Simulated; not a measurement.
# Co5O2HB4Mo4, BLYP: a self-consistent calculation at fixed positions

Program: an electronic-structure code (development build), plane waves with its own PAW datasets. The cell is a stack of two films. It was generated, and needn't be a real material.

## Input

Lengths are in Å, energies in eV and positions fractional. Keys for the starting density, mixing and convergence are left out.

```yaml
crystal:
  lattice:
    - [3.053461, -0.00424, -0.001384]
    - [0.007259, -5.219323, 0.015513]
    - [-0.004757, -0.031127, 10.48138]
  atoms:
    - { symbol: Co, position: [0.641632, 0.658403, 0.065152] }
    - { symbol: O, position: [0.159381, 0.906779, 0.045952] }
    - { symbol: O, position: [0.203467, 0.396064, 0.135574] }
    - { symbol: H, position: [0.152982, 0.139536, 0.11355] }
    - { symbol: B, position: [0.189707, 0.971775, 0.383267] }
    - { symbol: B, position: [0.718866, 0.947587, 0.766841] }
    - { symbol: B, position: [0.260739, 0.502606, 0.627563] }
    - { symbol: B, position: [0.749683, 0.472693, 0.269762] }
    - { symbol: Mo, position: [0.26305, 0.26541, 0.829029] }
    - { symbol: Mo, position: [0.702959, 0.678973, 0.473278] }
    - { symbol: Mo, position: [0.18367, 0.705013, 0.933933] }
    - { symbol: Mo, position: [0.70152, 0.209469, 0.574113] }
    - { symbol: Co, position: [0.204917, 0.398932, 0.374238] }
    - { symbol: Co, position: [0.723944, 0.585437, 0.762185] }
    - { symbol: Co, position: [0.153882, 0.86112, 0.666671] }
    - { symbol: Co, position: [0.694838, 0.04098, 0.285977] }
kpoints:
  mp_grid: { grid: [6, 4, 2], shift: [0.5, 0.0, 0.5] }
magnetization:
  spin_polarized: false
scf:
  occupations: { method: methfessel_paxton, width: 0.0485 }
  lower_state_search: "off"
hamiltonian:
  pseudopotentials: { kind: paw }
  xc: blyp
basis:
  ecutwfc: 420
```

## Result

- Free energy: -47313.2672 eV per cell, -2957.0792 eV per atom (its zero depends on the PAW datasets)
- Energy extrapolated to zero smearing: -47313.2673 eV per cell
- Valence electrons: 166
- k-points at the start of the run: 24
- Spin: not polarised

Electrons near each atom are the smooth valence density's integral over a sphere (radii in Å: Co 1.39, O 0.95, H 0.66, B 1.15, Mo 1.40). The spheres may overlap, only waves up to 11 Å⁻¹ are summed, and the values aren't ionic charges.

| Atom | Electrons |
|---|---|
| Co 1 | 18.04 |
| O 2 | 6.11 |
| O 3 | 5.55 |
| H 4 | 0.58 |
| B 5 | 3.18 |
| B 6 | 3.55 |
| B 7 | 3.34 |
| B 8 | 2.96 |
| Mo 9 | 12.93 |
| Mo 10 | 13.04 |
| Mo 11 | 14.79 |
| Mo 12 | 12.91 |
| Co 13 | 17.65 |
| Co 14 | 18.11 |
| Co 15 | 17.97 |
| Co 16 | 17.12 |

Long-wave Fourier components of the smooth valence density, as its integral over the cell times exp(-iG·r), in electrons:

| h k l | d, Å | Re | Im |
|---|---|---|---|
| 0 0 1 | 10.481 | -7.65 | 10.6 |
| 0 0 2 | 5.241 | -7.84 | 4.41 |
| 0 1 0 | 5.219 | -14.9 | 18.1 |
| 0 1 1 | 4.683 | -20.6 | 13.3 |
| 0 1 -1 | 4.661 | 6.84 | 21.6 |
| 0 1 2 | 3.709 | 5.76 | 4.37 |
| 0 1 -2 | 3.687 | -24.4 | 25.3 |
| 0 0 3 | 3.494 | 19.2 | -19.9 |
| 1 0 0 | 3.054 | -1.60 | 3.38 |
| 1 0 -1 | 2.932 | -9.15 | -13.7 |
| 1 0 1 | 2.931 | 3.48 | -0.81 |
| 0 1 3 | 2.911 | 32.1 | 42.3 |
| 0 1 -3 | 2.895 | -1.98 | -15.7 |
| 1 0 -2 | 2.639 | -11.2 | -6.59 |

This state isn't known to be the ground state.
